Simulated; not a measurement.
# N8, r2SCAN: a self-consistent calculation at fixed positions

Program: an electronic-structure code (development build), plane waves with its own PAW datasets. The cell is strained, with displaced atoms. It was generated, and needn't be a real material.

## Input

Lengths are in Å, energies in eV and positions fractional. Keys for the starting density, mixing and convergence are left out.

```yaml
crystal:
  lattice:
    - [5.72252593, 0.07143456, 0.08463635]
    - [0.07143456, 5.65065974, 0.0471185]
    - [0.08463635, 0.0471185, 5.53077417]
  atoms:
    - { symbol: "N", position: [0.05666182, 0.05659387, 0.06041137] }
    - { symbol: "N", position: [0.44000648, 0.94269812, 0.5534776] }
    - { symbol: "N", position: [0.55020665, 0.44132636, 0.94397561] }
    - { symbol: "N", position: [0.94994245, 0.55150479, 0.43950804] }
    - { symbol: "N", position: [0.95033547, 0.94689081, 0.94005704] }
    - { symbol: "N", position: [0.55334747, 0.04925183, 0.44356734] }
    - { symbol: "N", position: [0.43914465, 0.55780386, 0.06214795] }
    - { symbol: "N", position: [0.05063403, 0.4383077, 0.56170515] }
kpoints:
  mp_grid: { grid: [3, 3, 3], shift: [0.0, 0.5, 0.5] }
magnetization:
  spin_polarized: false
scf:
  occupations: { method: gaussian, width: 0.0362 }
  lower_state_search: "off"
hamiltonian:
  pseudopotentials: { kind: paw }
  xc: r2scan
basis:
  ecutwfc: 500
```

## Result

- Free energy: -3078.4803 eV per cell, -384.8100 eV per atom (its zero depends on the PAW datasets)
- Energy extrapolated to zero smearing: -3078.4803 eV per cell
- Valence electrons: 40
- k-points at the start of the run: 14
- Spin: not polarised

Electrons near each atom are the smooth valence density's integral over a sphere (radii in Å: N 1.02). The spheres may overlap, only waves up to 11 Å⁻¹ are summed, and the values aren't ionic charges.

| Atom | Electrons |
|---|---|
| N 1 | 5.45 |
| N 2 | 5.66 |
| N 3 | 5.49 |
| N 4 | 5.57 |
| N 5 | 5.45 |
| N 6 | 5.66 |
| N 7 | 5.49 |
| N 8 | 5.57 |

Long-wave Fourier components of the smooth valence density, as its integral over the cell times exp(-iG·r), in electrons:

| h k l | d, Å | Re | Im |
|---|---|---|---|
| 1 0 0 | 5.719 | 0.17 | -0.65 |
| 0 1 0 | 5.649 | 0.14 | -0.17 |
| 0 0 1 | 5.528 | -0.08 | -0.21 |
| 1 1 0 | 4.070 | 0.06 | -0.42 |
| 1 0 1 | 4.035 | -0.04 | 0.02 |
| 0 1 1 | 3.984 | 0.07 | -0.03 |
| 1 -1 0 | 3.970 | -0.25 | 0.33 |
| 0 1 -1 | 3.919 | -0.33 | -0.14 |
| 1 0 -1 | 3.917 | 0.10 | -0.41 |
| 1 1 1 | 3.330 | 22.9 | 0.54 |
| 1 -1 1 | 3.239 | 22.6 | -0.09 |
| 1 1 -1 | 3.227 | 22.5 | 0.48 |
| 1 -1 -1 | 3.211 | 22.2 | -0.19 |
| 2 0 0 | 2.860 | 19.1 | 0.28 |

This state isn't known to be the ground state.
